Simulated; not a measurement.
# Tl4Pb2Hf2S8, r2SCAN: a self-consistent calculation at fixed positions

Program: an electronic-structure code (development build), plane waves with its own PAW datasets. The cell matches entry 4337051 of the Crystallography Open Database, at 1.025 times its volume per atom.

## Input

Lengths are in Å, energies in eV and positions fractional. Keys for the starting density, mixing and convergence are left out.

```yaml
crystal:
  lattice:
    - [0.0, 8.293131, 0.0]
    - [7.798346, -4.146566, 0.0]
    - [2.232184, 0.0, -6.386624]
  atoms:
    - { symbol: Tl, position: [0.62371, 0.49846, 0.76947] }
    - { symbol: Tl, position: [0.12525, 0.50154, 0.73053] }
    - { symbol: Tl, position: [0.37629, 0.50154, 0.23053] }
    - { symbol: Tl, position: [0.87475, 0.49846, 0.26947] }
    - { symbol: Pb, position: [0.62321, 0.0, 0.75] }
    - { symbol: Pb, position: [0.37679, 0.0, 0.25] }
    - { symbol: Hf, position: [0.12089, 0.0, 0.75] }
    - { symbol: Hf, position: [0.87911, 0.0, 0.25] }
    - { symbol: S, position: [0.1977, 0.1916, 0.9972] }
    - { symbol: S, position: [0.0061, 0.8084, 0.5028] }
    - { symbol: S, position: [0.8023, 0.8084, 0.0028] }
    - { symbol: S, position: [0.9939, 0.1916, 0.4972] }
    - { symbol: S, position: [0.4434, 0.2138, 0.5362] }
    - { symbol: S, position: [0.2296, 0.7862, 0.9638] }
    - { symbol: S, position: [0.5566, 0.7862, 0.4638] }
    - { symbol: S, position: [0.7704, 0.2138, 0.0362] }
kpoints:
  mp_grid: { grid: [3, 3, 3], shift: [0.0, 0.0, 0.0] }
magnetization:
  spin_polarized: false
scf:
  occupations: { method: fermi_dirac }
  lower_state_search: "off"
hamiltonian:
  pseudopotentials: { kind: paw }
  xc: r2scan
basis:
  ecutwfc: 500
```

## Result

- Free energy: -108405.6089 eV per cell, -6775.3506 eV per atom (its zero depends on the PAW datasets)
- Energy extrapolated to zero smearing: -108405.6088 eV per cell
- Valence electrons: 180
- k-points at the start of the run: 10
- Spin: not polarised

Electrons near each atom are the smooth valence density's integral over a sphere (radii in Å: Tl 1.40, Pb 1.40, Hf 1.40, S 1.32). The spheres may overlap, only waves up to 11 Å⁻¹ are summed, and the values aren't ionic charges.

| Atom | Electrons |
|---|---|
| Tl 1 | 11.16 |
| Tl 2 | 11.16 |
| Tl 3 | 11.16 |
| Tl 4 | 11.16 |
| Pb 5 | 11.84 |
| Pb 6 | 11.84 |
| Hf 7 | 23.83 |
| Hf 8 | 23.83 |
| S 9 | 5.39 |
| S 10 | 5.39 |
| S 11 | 5.39 |
| S 12 | 5.39 |
| S 13 | 5.33 |
| S 14 | 5.33 |
| S 15 | 5.33 |
| S 16 | 5.33 |

Long-wave Fourier components of the smooth valence density, as its integral over the cell times exp(-iG·r), in electrons:

| h k l | d, Å | Re | Im |
|---|---|---|---|
| 0 1 0 | 7.362 | 38.9 | 0.00 |
| 1 0 0 | 7.226 | 22.3 | 0.00 |
| 1 -1 0 | 7.226 | 22.3 | 0.00 |
| 1 0 1 | 5.223 | 18.2 | 0.00 |
| 1 -1 -1 | 5.223 | -18.2 | 0.00 |
| 1 0 -1 | 4.442 | -17.9 | 0.00 |
| 1 -1 1 | 4.442 | 17.9 | 0.00 |
| 1 -2 0 | 4.224 | 16.8 | 0.00 |
| 1 1 0 | 4.224 | 16.8 | 0.00 |
| 2 -1 0 | 4.147 | -0.61 | 0.00 |
| 1 1 1 | 4.099 | 18.8 | 0.00 |
| 1 -2 -1 | 4.099 | -18.8 | 0.00 |
| 0 2 0 | 3.681 | 66.5 | 0.00 |
| 2 0 0 | 3.613 | 2.52 | 0.00 |

This state isn't known to be the ground state.
